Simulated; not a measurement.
# CsCd4As3, revPBE with spin-orbit coupling: a self-consistent calculation at fixed positions

Program: an electronic-structure code (development build), plane waves with its own PAW datasets. The cell is strained, with displaced atoms. It was generated, and needn't be a real material.

## Input

Lengths are in Å, energies in eV and positions fractional. Keys for the starting density, mixing and convergence are left out.

```yaml
crystal:
  lattice:
    - [4.357425, -0.076265, -0.032676]
    - [-0.076265, 4.475923, -0.039655]
    - [-0.078345, -0.095079, 10.710482]
  atoms:
    - { symbol: Cs, position: [0.016618, 0.993616, 0.500054] }
    - { symbol: Cd, position: [0.002253, 0.488537, 0.15849] }
    - { symbol: Cd, position: [0.490113, 0.984679, 0.161509] }
    - { symbol: Cd, position: [0.004601, 0.492824, 0.833357] }
    - { symbol: Cd, position: [0.482825, 0.001878, 0.836913] }
    - { symbol: As, position: [0.477236, 0.504802, 0.30571] }
    - { symbol: As, position: [0.505899, 0.514526, 0.7037] }
    - { symbol: As, position: [0.999626, 0.01207, 0.995604] }
kpoints:
  mp_grid: { grid: [4, 4, 2], shift: [0.0, 0.5, 0.0] }
magnetization:
  noncollinear: true
  spin_orbit: true
scf:
  occupations: { method: fermi_dirac }
hamiltonian:
  pseudopotentials: { kind: paw_fr }
  xc: revpbe
basis:
  ecutwfc: 420
```

## Result

- Free energy: -53316.6169 eV per cell, -6664.5771 eV per atom (its zero depends on the PAW datasets)
- Energy extrapolated to zero smearing: -53316.6144 eV per cell
- Valence electrons: 134
- k-points at the start of the run: 16
- Spin: spinor wavefunctions, with every site's spin moment under 0.01 μB

Electrons near each atom are the smooth valence density's integral over a sphere (radii in Å: Cs 1.40, Cd 1.40, As 1.40). The spheres may overlap, only waves up to 11 Å⁻¹ are summed, and the values aren't ionic charges.

| Atom | Electrons |
|---|---|
| Cs 1 | 6.71 |
| Cd 2 | 18.78 |
| Cd 3 | 18.76 |
| Cd 4 | 18.84 |
| Cd 5 | 18.82 |
| As 6 | 14.07 |
| As 7 | 14.17 |
| As 8 | 14.16 |

Long-wave Fourier components of the smooth valence density, as its integral over the cell times exp(-iG·r), in electrons:

| h k l | d, Å | Re | Im |
|---|---|---|---|
| 0 0 1 | 10.708 | 37.5 | 1.27 |
| 0 0 2 | 5.354 | -33.3 | 1.00 |
| 0 1 0 | 4.473 | -7.26 | 0.25 |
| 1 0 0 | 4.355 | -7.04 | -5.26 |
| 0 1 -1 | 4.154 | 14.3 | -1.68 |
| 0 1 1 | 4.101 | 15.1 | -1.97 |
| 1 0 -1 | 4.056 | 15.9 | -1.15 |
| 1 0 1 | 4.013 | 13.4 | -0.40 |
| 0 0 3 | 3.569 | -33.8 | -3.40 |
| 0 1 -2 | 3.464 | 31.1 | -1.70 |
| 1 0 -2 | 3.404 | 29.9 | 2.75 |
| 0 1 2 | 3.403 | 33.5 | -1.40 |
| 1 0 2 | 3.354 | 33.5 | 1.05 |
| 1 -1 0 | 3.176 | -21.0 | 3.77 |

This state isn't known to be the ground state.
